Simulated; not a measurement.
# VSe6NaAs2, r2SCAN: a self-consistent calculation at fixed positions

Program: an electronic-structure code (development build), plane waves with its own PAW datasets. The cell is a known structure type with other elements put in, at an estimated volume. It was generated, and needn't be a real material.

## Input

Lengths are in Å, energies in eV and positions fractional. Keys for the starting density, mixing and convergence are left out.

```yaml
crystal:
  lattice:
    - [6.513864, 0.0, 0.0]
    - [3.256932, -5.661192, 0.0]
    - [2.075757, 0.0, -6.866584]
  atoms:
    - { symbol: V, position: [0.327, 0.346, 0.0] }
    - { symbol: Se, position: [0.3872, 0.6594, 0.7402] }
    - { symbol: Se, position: [0.9534, 0.6594, 0.2598] }
    - { symbol: Na, position: [0.668, 0.664, 0.0] }
    - { symbol: Se, position: [0.7231, 0.0476, 0.7484] }
    - { symbol: Se, position: [0.2293, 0.0476, 0.2516] }
    - { symbol: As, position: [0.0511, 0.0, 0.8354] }
    - { symbol: As, position: [0.9489, 0.0, 0.1646] }
    - { symbol: Se, position: [0.5641, 0.3214, 0.2547] }
    - { symbol: Se, position: [0.1145, 0.3214, 0.7453] }
kpoints:
  mp_grid: { grid: [4, 3, 3], shift: [0.5, 0.0, 0.0] }
magnetization:
  spin_polarized: false
scf:
  occupations: { method: fermi_dirac }
  lower_state_search: "off"
hamiltonian:
  pseudopotentials: { kind: paw }
  xc: r2scan
basis:
  ecutwfc: 500
```

## Result

- Free energy: -47006.7525 eV per cell, -4700.6753 eV per atom (its zero depends on the PAW datasets)
- Energy extrapolated to zero smearing: -47006.5856 eV per cell
- Valence electrons: 148
- k-points at the start of the run: 18
- Spin: not polarised

Electrons near each atom are the smooth valence density's integral over a sphere (radii in Å: V 1.40, Se 1.40, Na 1.40, As 1.40). The spheres may overlap, only waves up to 11 Å⁻¹ are summed, and the values aren't ionic charges.

| Atom | Electrons |
|---|---|
| V 1 | 11.85 |
| Se 2 | 15.12 |
| Se 3 | 15.12 |
| Na 4 | 8.30 |
| Se 5 | 15.08 |
| Se 6 | 15.08 |
| As 7 | 14.62 |
| As 8 | 14.62 |
| Se 9 | 15.05 |
| Se 10 | 15.05 |

Long-wave Fourier components of the smooth valence density, as its integral over the cell times exp(-iG·r), in electrons:

| h k l | d, Å | Re | Im |
|---|---|---|---|
| 0 0 1 | 6.867 | 30.8 | 0.00 |
| 0 1 0 | 5.661 | 15.1 | -12.3 |
| 1 0 0 | 5.462 | 15.3 | -11.7 |
| 1 1 0 | 5.462 | 15.3 | 11.7 |
| 1 0 1 | 4.926 | 10.2 | -6.86 |
| 1 1 1 | 4.926 | 10.2 | 6.86 |
| 0 1 1 | 4.368 | 3.59 | -2.50 |
| 0 1 -1 | 4.368 | 3.59 | -2.50 |
| 1 0 -1 | 3.828 | -3.34 | 2.41 |
| 1 1 -1 | 3.828 | -3.34 | -2.41 |
| 0 0 2 | 3.433 | -64.4 | 0.00 |
| 1 0 2 | 3.309 | -12.6 | 6.80 |
| 1 1 2 | 3.309 | -12.6 | -6.80 |
| 1 2 0 | 3.229 | 33.7 | -0.58 |

This state isn't known to be the ground state.
